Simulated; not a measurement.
# Nd4Mg8, a composed functional: a self-consistent calculation at fixed positions

Program: an electronic-structure code (development build), plane waves with its own PAW datasets. The cell matches entry 1537775 of the Crystallography Open Database, at 0.972 times its volume per atom.

## Input

Lengths are in Å, energies in eV and positions fractional. Keys for the starting density, mixing and convergence are left out.

```yaml
crystal:
  lattice:
    - [4.29425292, 8.58850583, 4.29425292]
    - [4.29425292, 0.0, 4.29425292]
    - [-4.29425292, 0.0, 4.29425292]
  atoms:
    - { symbol: Nd, position: [0.0, 0.0, 0.0], spin: 3.0 }
    - { symbol: Nd, position: [0.5, 0.0, 0.5], spin: 3.0 }
    - { symbol: Nd, position: [0.25, 0.25, 0.0], spin: 3.0 }
    - { symbol: Nd, position: [0.75, 0.25, 0.5], spin: 3.0 }
    - { symbol: Mg, position: [0.125, 0.625, 0.5], spin: 0.0 }
    - { symbol: Mg, position: [0.625, 0.625, 0.0], spin: 0.0 }
    - { symbol: Mg, position: [0.375, 0.625, 0.75], spin: 0.0 }
    - { symbol: Mg, position: [0.875, 0.625, 0.25], spin: 0.0 }
    - { symbol: Mg, position: [0.375, 0.625, 0.25], spin: 0.0 }
    - { symbol: Mg, position: [0.875, 0.625, 0.75], spin: 0.0 }
    - { symbol: Mg, position: [0.125, 0.125, 0.5], spin: 0.0 }
    - { symbol: Mg, position: [0.625, 0.125, 0.0], spin: 0.0 }
kpoints:
  mp_grid: { grid: [2, 4, 3], shift: [0.0, 0.0, 0.5] }
magnetization:
  spin_polarized: true
scf:
  occupations: { method: fermi_dirac }
hamiltonian:
  pseudopotentials: { kind: paw }
  xc:
    exchange: { pbe: { weight: 1.0, kappa: 0.505, mu: 0.2345 } }
    correlation: { pbesol: 1.0 }
basis:
  ecutwfc: 420
```

## Result

- Free energy: -44781.8022 eV per cell, -3731.8169 eV per atom (its zero depends on the PAW datasets)
- Energy extrapolated to zero smearing: -44781.3806 eV per cell
- Valence electrons: 136
- k-points at the start of the run: 14 (the crystal's symmetry wasn't imposed)
- Spin: collinear
- Total spin moment of the cell: about 15.6 μB

Electrons near each atom are the smooth valence density's integral over a sphere (radii in Å: Nd 1.40, Mg 1.40). The spheres may overlap, only waves up to 11 Å⁻¹ are summed, and the values aren't ionic charges. The spin moments are the program's own, from other spheres that don't overlap.

| Atom | Electrons | Spin moment, μB |
|---|---|---|
| Nd 1 | 11.58 | 3.59 |
| Nd 2 | 11.58 | 3.59 |
| Nd 3 | 11.58 | 3.59 |
| Nd 4 | 11.58 | 3.59 |
| Mg 5 | 8.98 | 0.01 |
| Mg 6 | 8.98 | 0.01 |
| Mg 7 | 8.98 | 0.01 |
| Mg 8 | 8.98 | 0.01 |
| Mg 9 | 8.98 | 0.01 |
| Mg 10 | 8.98 | 0.01 |
| Mg 11 | 8.98 | 0.01 |
| Mg 12 | 8.98 | 0.01 |

Long-wave Fourier components of the smooth valence density, as its integral over the cell times exp(-iG·r), in electrons:

| h k l | d, Å | Re | Im |
|---|---|---|---|
| 0 1 0 | 4.959 | -3.78 | 3.78 |
| 1 0 1 | 4.959 | -3.77 | 3.77 |
| 1 0 -1 | 4.959 | -3.77 | 3.77 |
| 2 1 0 | 4.959 | -3.78 | -3.78 |
| 0 0 2 | 3.037 | 26.6 | 0.00 |
| 2 2 0 | 3.037 | 26.6 | 0.00 |
| 1 -1 1 | 3.037 | 26.6 | 0.00 |
| 1 -1 -1 | 3.037 | 26.6 | 0.00 |
| 3 1 1 | 3.037 | 26.6 | 0.00 |
| 3 1 -1 | 3.037 | 26.6 | 0.00 |
| 0 1 -2 | 2.590 | 29.6 | -29.6 |
| 1 2 -1 | 2.590 | 29.6 | 29.6 |
| 2 1 -2 | 2.590 | 29.6 | 29.6 |
| 3 2 1 | 2.590 | 29.6 | -29.6 |

This state isn't known to be the ground state. An open f shell has many self-consistent states, and a run often ends in a higher one.
